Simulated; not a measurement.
# TmInNi4, r2SCAN: a self-consistent calculation at fixed positions

Program: an electronic-structure code (development build), plane waves with its own PAW datasets. The cell matches entry 7222521 of the Crystallography Open Database, at 0.997 times its volume per atom.

## Input

Lengths are in Å, energies in eV and positions fractional. Keys for the starting density, mixing and convergence are left out.

```yaml
crystal:
  lattice:
    - [0.0, 3.49292759, 3.49292759]
    - [3.49292759, 0.0, 3.49292759]
    - [3.49292759, 3.49292759, 0.0]
  atoms:
    - { symbol: Tm, position: [0.75, 0.75, 0.75] }
    - { symbol: In, position: [0.0, 0.0, 0.0] }
    - { symbol: Ni, position: [0.37437, 0.37437, 0.37437] }
    - { symbol: Ni, position: [0.87689, 0.37437, 0.37437] }
    - { symbol: Ni, position: [0.37437, 0.37437, 0.87689] }
    - { symbol: Ni, position: [0.37437, 0.87689, 0.37437] }
kpoints:
  mp_grid: { grid: [5, 5, 5], shift: [0.0, 0.0, 0.0] }
magnetization:
  spin_polarized: true
scf:
  occupations: { method: fermi_dirac, width: 0.0702 }
hamiltonian:
  pseudopotentials: { kind: paw }
  xc: r2scan
basis:
  ecutwfc: 500
```

## Result

- Free energy: -41917.9921 eV per cell, -6986.3320 eV per atom (its zero depends on the PAW datasets)
- Energy extrapolated to zero smearing: -41917.9538 eV per cell
- Valence electrons: 108
- k-points at the start of the run: 63 (the crystal's symmetry wasn't imposed)
- Spin: collinear
- Total spin moment of the cell: about 1.8 μB

Electrons near each atom are the smooth valence density's integral over a sphere (radii in Å: Tm 1.40, In 1.40, Ni 1.38). The spheres may overlap, only waves up to 11 Å⁻¹ are summed, and the values aren't ionic charges. The spin moments are the program's own, from other spheres that don't overlap.

| Atom | Electrons | Spin moment, μB |
|---|---|---|
| Tm 1 | 20.83 | 1.75 |
| In 2 | 11.44 | -0.01 |
| Ni 3 | 17.88 | 0.02 |
| Ni 4 | 17.88 | 0.02 |
| Ni 5 | 17.88 | 0.02 |
| Ni 6 | 17.88 | 0.02 |

Long-wave Fourier components of the smooth valence density, as its integral over the cell times exp(-iG·r), in electrons:

| h k l | d, Å | Re | Im |
|---|---|---|---|
| 0 0 1 | 4.033 | -12.1 | -3.79 |
| 0 1 0 | 4.033 | -12.1 | -3.79 |
| 1 0 0 | 4.033 | -12.1 | -3.79 |
| 1 1 1 | 4.033 | -12.1 | 3.79 |
| 0 1 1 | 3.493 | -8.91 | 0.00 |
| 1 0 1 | 3.493 | -8.91 | 0.00 |
| 1 1 0 | 3.493 | -8.91 | 0.00 |
| 0 1 -1 | 2.470 | 20.0 | 0.00 |
| 1 0 -1 | 2.470 | 20.0 | 0.00 |
| 1 1 2 | 2.470 | 20.0 | 0.00 |
| 1 2 1 | 2.470 | 20.0 | 0.00 |
| 1 -1 0 | 2.470 | 20.0 | 0.00 |
| 2 1 1 | 2.470 | 20.0 | 0.00 |
| 0 1 2 | 2.106 | 20.6 | -27.5 |

This state isn't known to be the ground state. An open f shell has many self-consistent states, and a run often ends in a higher one.
